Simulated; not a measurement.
# Ho2S4Rb2, PBE +U: a self-consistent calculation at fixed positions

Program: an electronic-structure code (development build), plane waves with its own PAW datasets. The cell matches entry 4030786 of the Crystallography Open Database, at 1.036 times its volume per atom.

## Input

Lengths are in Å, energies in eV and positions fractional. Keys for the starting density, mixing and convergence are left out.

```yaml
crystal:
  lattice:
    - [0.0, 2.35831199, 15.4093665]
    - [-2.04236075, -1.17915599, 15.4093665]
    - [2.04236075, -1.17915599, 15.4093665]
  atoms:
    - { symbol: Ho, position: [0.25, 0.25, 0.25], spin: 4.0 }
    - { symbol: Ho, position: [0.75, 0.75, 0.75], spin: 4.0 }
    - { symbol: S, position: [0.11545, 0.11545, 0.11545], spin: 0.0 }
    - { symbol: S, position: [0.61545, 0.61545, 0.61545], spin: 0.0 }
    - { symbol: S, position: [0.38455, 0.38455, 0.38455], spin: 0.0 }
    - { symbol: S, position: [0.88455, 0.88455, 0.88455], spin: 0.0 }
    - { symbol: Rb, position: [0.0, 0.0, 0.0], spin: 0.0 }
    - { symbol: Rb, position: [0.5, 0.5, 0.5], spin: 0.0 }
kpoints:
  mp_grid: { grid: [5, 5, 5], shift: [0.5, 0.5, 0.5] }
magnetization:
  spin_polarized: true
scf:
  occupations: { method: fermi_dirac, width: 0.0142 }
hamiltonian:
  pseudopotentials: { kind: paw }
  xc: pbe
  hubbard:
    projectors: all-electron-ortho-atomic
    sites: [{ species: Ho, l: f, u_eff: 5.92 }]
basis:
  ecutwfc: 420
```

## Result

- Free energy: -32795.0396 eV per cell, -4099.3800 eV per atom (its zero depends on the PAW datasets)
- Energy extrapolated to zero smearing: -32795.0396 eV per cell
- Valence electrons: 84
- k-points at the start of the run: 63 (the crystal's symmetry wasn't imposed)
- Spin: collinear
- Total spin moment of the cell: about 8.0 μB

Electrons near each atom are the smooth valence density's integral over a sphere (radii in Å: Ho 1.40, S 1.32, Rb 1.40). The spheres may overlap, only waves up to 11 Å⁻¹ are summed, and the values aren't ionic charges. The spin moments are the program's own, from other spheres that don't overlap.

| Atom | Electrons | Spin moment, μB |
|---|---|---|
| Ho 1 | 18.66 | 3.99 |
| Ho 2 | 18.66 | 3.99 |
| S 3 | 5.37 | -0.01 |
| S 4 | 5.37 | -0.01 |
| S 5 | 5.37 | -0.01 |
| S 6 | 5.37 | -0.01 |
| Rb 7 | 7.47 | 0.00 |
| Rb 8 | 7.47 | 0.00 |

Long-wave Fourier components of the smooth valence density, as its integral over the cell times exp(-iG·r), in electrons:

| h k l | d, Å | Re | Im |
|---|---|---|---|
| 2 2 2 | 7.705 | -30.5 | 0.00 |
| 4 4 4 | 3.852 | 30.2 | 0.00 |
| 1 1 0 | 3.497 | -17.7 | 0.00 |
| 1 0 1 | 3.497 | -17.7 | 0.00 |
| 0 1 1 | 3.497 | -17.7 | 0.00 |
| 1 2 1 | 3.383 | 25.8 | 0.00 |
| 1 1 2 | 3.383 | 25.8 | 0.00 |
| 2 1 1 | 3.383 | 25.8 | 0.00 |
| 3 3 2 | 3.017 | 44.9 | 0.00 |
| 3 2 3 | 3.017 | 44.9 | 0.00 |
| 2 3 3 | 3.017 | 44.9 | 0.00 |
| 3 4 3 | 2.809 | -12.5 | 0.00 |
| 3 3 4 | 2.809 | -12.5 | 0.00 |
| 4 3 3 | 2.809 | -12.5 | 0.00 |

This state isn't known to be the ground state. An open f shell has many self-consistent states, and a run often ends in a higher one.
